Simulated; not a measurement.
# S8Lu4Cd2, PBE: a self-consistent calculation at fixed positions

Program: an electronic-structure code (development build), plane waves with its own PAW datasets. The cell is a slab in vacuum. It was generated, and needn't be a real material.

## Input

Lengths are in Å, energies in eV and positions fractional. Keys for the starting density, mixing and convergence are left out.

```yaml
crystal:
  lattice:
    - [7.676397, 0.0, 0.0]
    - [-3.922671, 6.614933, 0.0]
    - [0.0, 0.0, 14.113786]
  atoms:
    - { symbol: S, position: [0.997805, 0.500358, 0.135554] }
    - { symbol: S, position: [0.014788, 0.996016, 0.152172] }
    - { symbol: S, position: [0.537504, 0.971903, 0.143273] }
    - { symbol: S, position: [0.879612, 0.161393, 0.365838] }
    - { symbol: S, position: [0.360206, 0.64407, 0.360109] }
    - { symbol: S, position: [0.395502, 0.146174, 0.351725] }
    - { symbol: S, position: [0.509819, 0.470102, 0.135536] }
    - { symbol: S, position: [0.876512, 0.655046, 0.357982] }
    - { symbol: Lu, position: [0.69472, 0.815043, 0.255847] }
    - { symbol: Lu, position: [0.364419, 0.653531, 0.0346] }
    - { symbol: Lu, position: [0.184477, 0.31522, 0.241554] }
    - { symbol: Lu, position: [0.215454, 0.842671, 0.245951] }
    - { symbol: Cd, position: [0.714306, 0.337448, 0.420064] }
    - { symbol: Cd, position: [0.674546, 0.298105, 0.10245] }
kpoints:
  mp_grid: { grid: [3, 3, 1], shift: [0.0, 0.5, 0.0] }
magnetization:
  spin_polarized: false
scf:
  occupations: { method: fermi_dirac }
  lower_state_search: "off"
hamiltonian:
  pseudopotentials: { kind: paw }
  xc: pbe
basis:
  ecutwfc: 420
```

## Result

- Free energy: -82668.9796 eV per cell, -5904.9271 eV per atom (its zero depends on the PAW datasets)
- Energy extrapolated to zero smearing: -82668.8886 eV per cell
- Valence electrons: 188
- k-points at the start of the run: 5
- Spin: not polarised

Electrons near each atom are the smooth valence density's integral over a sphere (radii in Å: S 1.32, Lu 1.40, Cd 1.40). The spheres may overlap, only waves up to 11 Å⁻¹ are summed, and the values aren't ionic charges.

| Atom | Electrons |
|---|---|
| S 1 | 5.47 |
| S 2 | 5.47 |
| S 3 | 5.60 |
| S 4 | 5.33 |
| S 5 | 5.27 |
| S 6 | 5.39 |
| S 7 | 5.51 |
| S 8 | 5.40 |
| Lu 9 | 22.89 |
| Lu 10 | 22.76 |
| Lu 11 | 22.91 |
| Lu 12 | 22.92 |
| Cd 13 | 18.95 |
| Cd 14 | 19.14 |

Long-wave Fourier components of the smooth valence density, as its integral over the cell times exp(-iG·r), in electrons:

| h k l | d, Å | Re | Im |
|---|---|---|---|
| 0 0 1 | 14.114 | 22.8 | -136 |
| 0 0 2 | 7.057 | -41.3 | -13.6 |
| 1 -1 0 | 6.676 | -15.9 | 12.4 |
| 0 1 0 | 6.615 | -15.2 | 4.70 |
| 1 0 0 | 6.603 | -20.3 | -3.69 |
| 1 -1 1 | 6.035 | 2.79 | 20.9 |
| 1 -1 -1 | 6.035 | -10.2 | 21.7 |
| 0 1 1 | 5.990 | -4.18 | 13.9 |
| 0 1 -1 | 5.990 | -14.3 | 18.2 |
| 1 0 1 | 5.981 | -22.8 | -16.8 |
| 1 0 -1 | 5.981 | -10.3 | -24.1 |
| 1 -1 2 | 4.850 | -22.4 | -2.34 |
| 1 -1 -2 | 4.850 | -36.6 | -7.64 |
| 0 1 2 | 4.826 | -27.9 | -10.8 |

This state isn't known to be the ground state.
